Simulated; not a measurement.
# Ce2I6B2, a composed functional: a self-consistent calculation at fixed positions

Program: an electronic-structure code (development build), plane waves with its own PAW datasets. The cell is a known structure type with other elements put in, then strained and with its atoms displaced. It was generated, and needn't be a real material.

## Input

Lengths are in Å, energies in eV and positions fractional. Keys for the starting density, mixing and convergence are left out.

```yaml
crystal:
  lattice:
    - [8.784733, -0.090591, 0.012894]
    - [-0.072725, 7.074443, -0.006199]
    - [-1.726208, 0.013058, 5.468882]
  atoms:
    - { symbol: Ce, position: [0.775735, 0.225948, 0.607614] }
    - { symbol: Ce, position: [0.21811, 0.764362, 0.372226] }
    - { symbol: I, position: [0.374931, 0.24882, 0.316556] }
    - { symbol: I, position: [0.613553, 0.770981, 0.664773] }
    - { symbol: B, position: [0.237152, 0.243138, 0.978851] }
    - { symbol: B, position: [0.810335, 0.749726, 0.001579] }
    - { symbol: I, position: [0.19206, 0.005145, 0.881359] }
    - { symbol: I, position: [0.835314, 0.514558, 0.157404] }
    - { symbol: I, position: [0.818368, 0.001712, 0.130058] }
    - { symbol: I, position: [0.158079, 0.48508, 0.806164] }
kpoints:
  mp_grid: { grid: [2, 3, 4], shift: [0.5, 0.0, 0.5] }
magnetization:
  spin_polarized: false
scf:
  occupations: { method: fermi_dirac }
  lower_state_search: "off"
hamiltonian:
  pseudopotentials: { kind: paw }
  xc: { exchange: rpw86, correlation: lda }
basis:
  ecutwfc: 420
```

## Result

- Free energy: -59474.7694 eV per cell, -5947.4769 eV per atom (its zero depends on the PAW datasets)
- Energy extrapolated to zero smearing: -59474.2846 eV per cell
- Valence electrons: 132
- k-points at the start of the run: 12
- Spin: not polarised

Electrons near each atom are the smooth valence density's integral over a sphere (radii in Å: Ce 1.40, I 1.40, B 1.15). The spheres may overlap, only waves up to 11 Å⁻¹ are summed, and the values aren't ionic charges.

| Atom | Electrons |
|---|---|
| Ce 1 | 9.36 |
| Ce 2 | 9.36 |
| I 3 | 15.36 |
| I 4 | 15.23 |
| B 5 | 3.94 |
| B 6 | 3.59 |
| I 7 | 15.58 |
| I 8 | 15.44 |
| I 9 | 15.42 |
| I 10 | 15.32 |

Long-wave Fourier components of the smooth valence density, as its integral over the cell times exp(-iG·r), in electrons:

| h k l | d, Å | Re | Im |
|---|---|---|---|
| 1 0 0 | 8.380 | 10.7 | -0.99 |
| 0 1 0 | 7.073 | 4.68 | -0.70 |
| 0 0 1 | 5.471 | 12.0 | -0.51 |
| 1 -1 0 | 5.460 | 4.62 | 0.75 |
| 1 0 -1 | 5.378 | 11.1 | 0.17 |
| 1 1 0 | 5.352 | -14.8 | 1.05 |
| 0 1 -1 | 4.331 | 15.4 | -0.50 |
| 0 1 1 | 4.324 | -5.99 | -1.27 |
| 1 -1 -1 | 4.304 | 33.3 | -3.32 |
| 1 1 -1 | 4.258 | -20.6 | 0.76 |
| 2 0 0 | 4.190 | -43.6 | 1.41 |
| 1 0 1 | 4.059 | 31.5 | 0.09 |
| 2 0 -1 | 3.946 | -62.5 | 3.23 |
| 2 -1 0 | 3.637 | -31.1 | -2.57 |

This state isn't known to be the ground state.
